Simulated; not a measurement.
# Rb2Al2F8, a composed functional: a self-consistent calculation at fixed positions

Program: an electronic-structure code (development build), plane waves with its own PAW datasets. The cell is strained, with displaced atoms. It was generated, and needn't be a real material.

## Input

Lengths are in Å, energies in eV and positions fractional. Keys for the starting density, mixing and convergence are left out.

```yaml
crystal:
  lattice:
    - [5.229706, -0.017434, 0.026021]
    - [-0.017434, 5.370305, 0.056045]
    - [0.031864, 0.068631, 6.497515]
  atoms:
    - { symbol: Rb, position: [0.98674, 0.525528, 0.525017] }
    - { symbol: Rb, position: [0.517924, 0.976805, 0.507073] }
    - { symbol: Al, position: [0.993278, 0.98071, 0.998042] }
    - { symbol: Al, position: [0.479381, 0.455534, 0.999845] }
    - { symbol: F, position: [0.257936, 0.210635, 0.012387] }
    - { symbol: F, position: [0.748202, 0.262125, 0.975487] }
    - { symbol: F, position: [0.722971, 0.781361, 0.021739] }
    - { symbol: F, position: [0.212804, 0.696831, 0.972848] }
    - { symbol: F, position: [0.997718, 0.984298, 0.279172] }
    - { symbol: F, position: [0.50942, 0.487494, 0.715295] }
    - { symbol: F, position: [0.976712, 0.996606, 0.704211] }
    - { symbol: F, position: [0.506821, 0.491971, 0.282871] }
kpoints:
  mp_grid: { grid: [4, 4, 3], shift: [0.0, 0.5, 0.5] }
magnetization:
  spin_polarized: false
scf:
  occupations: { method: gaussian, width: 0.0581 }
  lower_state_search: "off"
hamiltonian:
  pseudopotentials: { kind: paw }
  xc: { exchange: b88, correlation: none }
basis:
  ecutwfc: 420
```

## Result

- Free energy: -13941.6885 eV per cell, -1161.8074 eV per atom (its zero depends on the PAW datasets)
- Energy extrapolated to zero smearing: -13941.6885 eV per cell
- Valence electrons: 80
- k-points at the start of the run: 24
- Spin: not polarised

Electrons near each atom are the smooth valence density's integral over a sphere (radii in Å: Rb 1.40, Al 1.40, F 0.96). The spheres may overlap, only waves up to 11 Å⁻¹ are summed, and the values aren't ionic charges.

| Atom | Electrons |
|---|---|
| Rb 1 | 7.45 |
| Rb 2 | 7.45 |
| Al 3 | 3.72 |
| Al 4 | 3.96 |
| F 5 | 6.82 |
| F 6 | 6.80 |
| F 7 | 6.78 |
| F 8 | 6.77 |
| F 9 | 6.74 |
| F 10 | 6.74 |
| F 11 | 6.73 |
| F 12 | 6.73 |

Long-wave Fourier components of the smooth valence density, as its integral over the cell times exp(-iG·r), in electrons:

| h k l | d, Å | Re | Im |
|---|---|---|---|
| 0 0 1 | 6.496 | 9.77 | 2.03 |
| 0 1 0 | 5.369 | 0.29 | 1.55 |
| 1 0 0 | 5.229 | -0.02 | 3.07 |
| 0 1 1 | 4.182 | 0.71 | -3.58 |
| 0 1 -1 | 4.096 | -0.87 | -0.67 |
| 1 0 1 | 4.094 | -0.78 | -0.62 |
| 1 0 -1 | 4.054 | 0.35 | -2.27 |
| 1 -1 0 | 3.759 | 14.9 | -0.79 |
| 1 1 0 | 3.734 | 14.3 | 4.41 |
| 1 1 1 | 3.268 | 3.16 | 3.22 |
| 1 -1 -1 | 3.264 | 4.91 | 4.52 |
| 0 0 2 | 3.248 | 11.1 | -1.80 |
| 1 -1 1 | 3.243 | 3.49 | -3.70 |
| 1 1 -1 | 3.207 | 4.83 | -0.41 |

This state isn't known to be the ground state.
